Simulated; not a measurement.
# GdCu, r2SCAN: a self-consistent calculation at fixed positions

Program: an electronic-structure code (development build), plane waves with its own PAW datasets. The cell is a known structure type with other elements put in, at an estimated volume. It was generated, and needn't be a real material.

## Input

Lengths are in Å, energies in eV and positions fractional. Keys for the starting density, mixing and convergence are left out.

```yaml
crystal:
  lattice:
    - [3.418671, 0.0, 0.0]
    - [0.0, 3.418671, 0.0]
    - [0.0, 0.0, 3.418671]
  atoms:
    - { symbol: Gd, position: [0.0, 0.0, 0.0] }
    - { symbol: Cu, position: [0.5, 0.5, 0.5] }
kpoints:
  mp_grid: { grid: [5, 5, 5], shift: [0.0, 0.0, 0.0] }
magnetization:
  spin_polarized: false
scf:
  occupations: { method: fermi_dirac, width: 0.0138 }
  lower_state_search: "off"
hamiltonian:
  pseudopotentials: { kind: paw }
  xc: r2scan
basis:
  ecutwfc: 500
```

## Result

- Free energy: -15969.2402 eV per cell, -7984.6201 eV per atom (its zero depends on the PAW datasets)
- Energy extrapolated to zero smearing: -15969.2347 eV per cell
- Valence electrons: 37
- k-points at the start of the run: 10
- Spin: not polarised

Electrons near each atom are the smooth valence density's integral over a sphere (radii in Å: Gd 1.40, Cu 1.40). The spheres may overlap, only waves up to 11 Å⁻¹ are summed, and the values aren't ionic charges.

| Atom | Electrons |
|---|---|
| Gd 1 | 15.85 |
| Cu 2 | 18.56 |

Long-wave Fourier components of the smooth valence density, as its integral over the cell times exp(-iG·r), in electrons:

| h k l | d, Å | Re | Im |
|---|---|---|---|
| 0 0 1 | 3.419 | -3.79 | 0.00 |
| 0 1 0 | 3.419 | -3.79 | 0.00 |
| 1 0 0 | 3.419 | -3.79 | 0.00 |
| 0 1 1 | 2.417 | 21.5 | 0.00 |
| 0 1 -1 | 2.417 | 21.5 | 0.00 |
| 1 0 1 | 2.417 | 21.5 | 0.00 |
| 1 0 -1 | 2.417 | 21.5 | 0.00 |
| 1 1 0 | 2.417 | 21.5 | 0.00 |
| 1 -1 0 | 2.417 | 21.5 | 0.00 |
| 1 1 1 | 1.974 | -4.65 | 0.00 |
| 1 1 -1 | 1.974 | -4.65 | 0.00 |
| 1 -1 1 | 1.974 | -4.65 | 0.00 |
| 1 -1 -1 | 1.974 | -4.65 | 0.00 |
| 0 0 2 | 1.709 | 14.9 | 0.00 |

A later search on this cell and these settings reached a state 245 meV per atom lower, so the state above isn't the ground state.
